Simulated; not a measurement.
# CsZn4As3, PBE: a self-consistent calculation at fixed positions

Program: an electronic-structure code (development build), plane waves with its own PAW datasets. The cell is a known structure type with other elements put in, at an estimated volume. It was generated, and needn't be a real material.

## Input

Lengths are in Å, energies in eV and positions fractional. Keys for the starting density, mixing and convergence are left out.

```yaml
crystal:
  lattice:
    - [4.198073, 0.0, 0.0]
    - [0.0, 4.198073, 0.0]
    - [0.0, 0.0, 10.421212]
  atoms:
    - { symbol: Cs, position: [0.0, 0.0, 0.5] }
    - { symbol: Zn, position: [0.0, 0.5, 0.15912] }
    - { symbol: Zn, position: [0.5, 0.0, 0.15912] }
    - { symbol: Zn, position: [0.0, 0.5, 0.84088] }
    - { symbol: Zn, position: [0.5, 0.0, 0.84088] }
    - { symbol: As, position: [0.5, 0.5, 0.29233] }
    - { symbol: As, position: [0.5, 0.5, 0.70767] }
    - { symbol: As, position: [0.0, 0.0, 0.0] }
kpoints:
  mp_grid: { grid: [4, 4, 2], shift: [0.0, 0.0, 0.0] }
magnetization:
  spin_polarized: false
scf:
  occupations: { method: fermi_dirac, width: 0.0304 }
  lower_state_search: "off"
hamiltonian:
  pseudopotentials: { kind: paw }
  xc: pbe
basis:
  ecutwfc: 420
```

## Result

- Free energy: -33517.4695 eV per cell, -4189.6837 eV per atom (its zero depends on the PAW datasets)
- Energy extrapolated to zero smearing: -33517.4667 eV per cell
- Valence electrons: 102
- k-points at the start of the run: 12
- Spin: not polarised

Electrons near each atom are the smooth valence density's integral over a sphere (radii in Å: Cs 1.40, Zn 1.40, As 1.40). The spheres may overlap, only waves up to 11 Å⁻¹ are summed, and the values aren't ionic charges.

| Atom | Electrons |
|---|---|
| Cs 1 | 6.74 |
| Zn 2 | 11.26 |
| Zn 3 | 11.26 |
| Zn 4 | 11.26 |
| Zn 5 | 11.26 |
| As 6 | 14.19 |
| As 7 | 14.19 |
| As 8 | 14.22 |

Long-wave Fourier components of the smooth valence density, as its integral over the cell times exp(-iG·r), in electrons:

| h k l | d, Å | Re | Im |
|---|---|---|---|
| 0 0 1 | 10.421 | 23.8 | 0.00 |
| 0 0 2 | 5.211 | -20.8 | 0.00 |
| 0 1 0 | 4.198 | -7.28 | 0.00 |
| 1 0 0 | 4.198 | -7.28 | 0.00 |
| 0 1 1 | 3.894 | 13.3 | 0.00 |
| 0 1 -1 | 3.894 | 13.3 | 0.00 |
| 1 0 1 | 3.894 | 13.3 | 0.00 |
| 1 0 -1 | 3.894 | 13.3 | 0.00 |
| 0 0 3 | 3.474 | -12.9 | 0.00 |
| 0 1 2 | 3.269 | 32.5 | 0.00 |
| 0 1 -2 | 3.269 | 32.5 | 0.00 |
| 1 0 2 | 3.269 | 32.5 | 0.00 |
| 1 0 -2 | 3.269 | 32.5 | 0.00 |
| 1 1 0 | 2.969 | -0.44 | 0.00 |

This state isn't known to be the ground state.
